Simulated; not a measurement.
# TeK2Br6, PBE: a self-consistent calculation at fixed positions

Program: an electronic-structure code (development build), plane waves with its own PAW datasets. The cell is a known structure type with other elements put in, at an estimated volume. It was generated, and needn't be a real material.

## Input

Lengths are in Å, energies in eV and positions fractional. Keys for the starting density, mixing and convergence are left out.

```yaml
crystal:
  lattice:
    - [0.0, 7.44711, 0.0]
    - [7.44711, 0.0, 0.0]
    - [3.723555, 3.723555, -5.265948]
  atoms:
    - { symbol: Te, position: [0.0, 0.0, 0.0] }
    - { symbol: K, position: [0.25, 0.75, 0.5] }
    - { symbol: K, position: [0.75, 0.25, 0.5] }
    - { symbol: Br, position: [0.25, 0.25, 0.5] }
    - { symbol: Br, position: [0.75, 0.75, 0.5] }
    - { symbol: Br, position: [0.251, 0.251, 0.0] }
    - { symbol: Br, position: [0.251, 0.749, 0.0] }
    - { symbol: Br, position: [0.749, 0.749, 0.0] }
    - { symbol: Br, position: [0.749, 0.251, 0.0] }
kpoints:
  mp_grid: { grid: [3, 3, 4], shift: [0.0, 0.0, 0.0] }
magnetization:
  spin_polarized: false
scf:
  occupations: { method: fermi_dirac }
  lower_state_search: "off"
hamiltonian:
  pseudopotentials: { kind: paw }
  xc: pbe
basis:
  ecutwfc: 420
```

## Result

- Free energy: -26763.4863 eV per cell, -2973.7207 eV per atom (its zero depends on the PAW datasets)
- Energy extrapolated to zero smearing: -26763.4863 eV per cell
- Valence electrons: 76
- k-points at the start of the run: 14
- Spin: not polarised

Electrons near each atom are the smooth valence density's integral over a sphere (radii in Å: Te 1.40, K 1.40, Br 1.40). The spheres may overlap, only waves up to 11 Å⁻¹ are summed, and the values aren't ionic charges.

| Atom | Electrons |
|---|---|
| Te 1 | 13.96 |
| K 2 | 7.78 |
| K 3 | 7.78 |
| Br 4 | 6.08 |
| Br 5 | 6.08 |
| Br 6 | 6.08 |
| Br 7 | 6.08 |
| Br 8 | 6.08 |
| Br 9 | 6.08 |

Long-wave Fourier components of the smooth valence density, as its integral over the cell times exp(-iG·r), in electrons:

| h k l | d, Å | Re | Im |
|---|---|---|---|
| 0 1 0 | 6.081 | 13.4 | 0.00 |
| 0 1 1 | 6.081 | 13.4 | 0.00 |
| 1 0 0 | 6.081 | 13.4 | 0.00 |
| 1 0 1 | 6.081 | 13.4 | 0.00 |
| 0 0 1 | 5.266 | 9.30 | 0.00 |
| 1 1 1 | 5.266 | 9.29 | 0.00 |
| 1 -1 0 | 5.266 | 9.29 | 0.00 |
| 1 1 0 | 3.724 | 14.6 | 0.00 |
| 1 1 2 | 3.724 | 14.6 | 0.00 |
| 1 -1 1 | 3.724 | 14.6 | 0.00 |
| 1 -1 -1 | 3.724 | 14.6 | 0.00 |
| 0 2 1 | 3.724 | 14.6 | 0.00 |
| 2 0 1 | 3.724 | 14.6 | 0.00 |
| 0 1 2 | 3.175 | 9.59 | 0.00 |

This state isn't known to be the ground state.
